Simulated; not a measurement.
# Rh2C2Mg, r2SCAN: a self-consistent calculation at fixed positions

Program: an electronic-structure code (development build), plane waves with its own PAW datasets. The cell is a known structure type with other elements put in, at an estimated volume. It was generated, and needn't be a real material.

## Input

Lengths are in Å, energies in eV and positions fractional. Keys for the starting density, mixing and convergence are left out.

```yaml
crystal:
  lattice:
    - [3.3641, 0.0, 0.0]
    - [-1.68205, 2.913399, 0.0]
    - [0.0, 0.0, 5.79478]
  atoms:
    - { symbol: Rh, position: [0.33333, 0.66667, 0.3773] }
    - { symbol: Rh, position: [0.66667, 0.33333, 0.6227] }
    - { symbol: C, position: [0.33333, 0.66667, 0.7346] }
    - { symbol: C, position: [0.66667, 0.33333, 0.2654] }
    - { symbol: Mg, position: [0.0, 0.0, 0.0] }
kpoints:
  mp_grid: { grid: [6, 6, 3], shift: [0.0, 0.0, 0.5] }
magnetization:
  spin_polarized: false
scf:
  occupations: { method: gaussian, width: 0.024 }
  lower_state_search: "off"
hamiltonian:
  pseudopotentials: { kind: paw }
  xc: r2scan
basis:
  ecutwfc: 500
```

## Result

- Free energy: -15257.7223 eV per cell, -3051.5445 eV per atom (its zero depends on the PAW datasets)
- Energy extrapolated to zero smearing: -15257.7216 eV per cell
- Valence electrons: 52
- k-points at the start of the run: 17
- Spin: not polarised

Electrons near each atom are the smooth valence density's integral over a sphere (radii in Å: Rh 1.40, C 1.06, Mg 1.40). The spheres may overlap, only waves up to 11 Å⁻¹ are summed, and the values aren't ionic charges.

| Atom | Electrons |
|---|---|
| Rh 1 | 17.20 |
| Rh 2 | 17.20 |
| C 3 | 3.93 |
| C 4 | 3.93 |
| Mg 5 | 9.05 |

Long-wave Fourier components of the smooth valence density, as its integral over the cell times exp(-iG·r), in electrons:

| h k l | d, Å | Re | Im |
|---|---|---|---|
| 0 0 1 | 5.795 | -13.1 | 0.00 |
| 0 1 0 | 2.913 | -5.72 | 0.00 |
| 1 0 0 | 2.913 | -5.72 | 0.00 |
| 1 -1 0 | 2.913 | -5.72 | 0.00 |
| 0 0 2 | 2.897 | 3.05 | 0.00 |
| 0 1 1 | 2.603 | 21.5 | 0.00 |
| 0 1 -1 | 2.603 | 5.56 | 0.00 |
| 1 0 1 | 2.603 | 5.56 | 0.00 |
| 1 0 -1 | 2.603 | 21.5 | 0.00 |
| 1 -1 1 | 2.603 | 21.5 | 0.00 |
| 1 -1 -1 | 2.603 | 5.56 | 0.00 |
| 0 1 2 | 2.054 | -4.79 | 0.00 |
| 0 1 -2 | 2.054 | 18.5 | 0.00 |
| 1 0 2 | 2.054 | 18.5 | 0.00 |

This state isn't known to be the ground state.
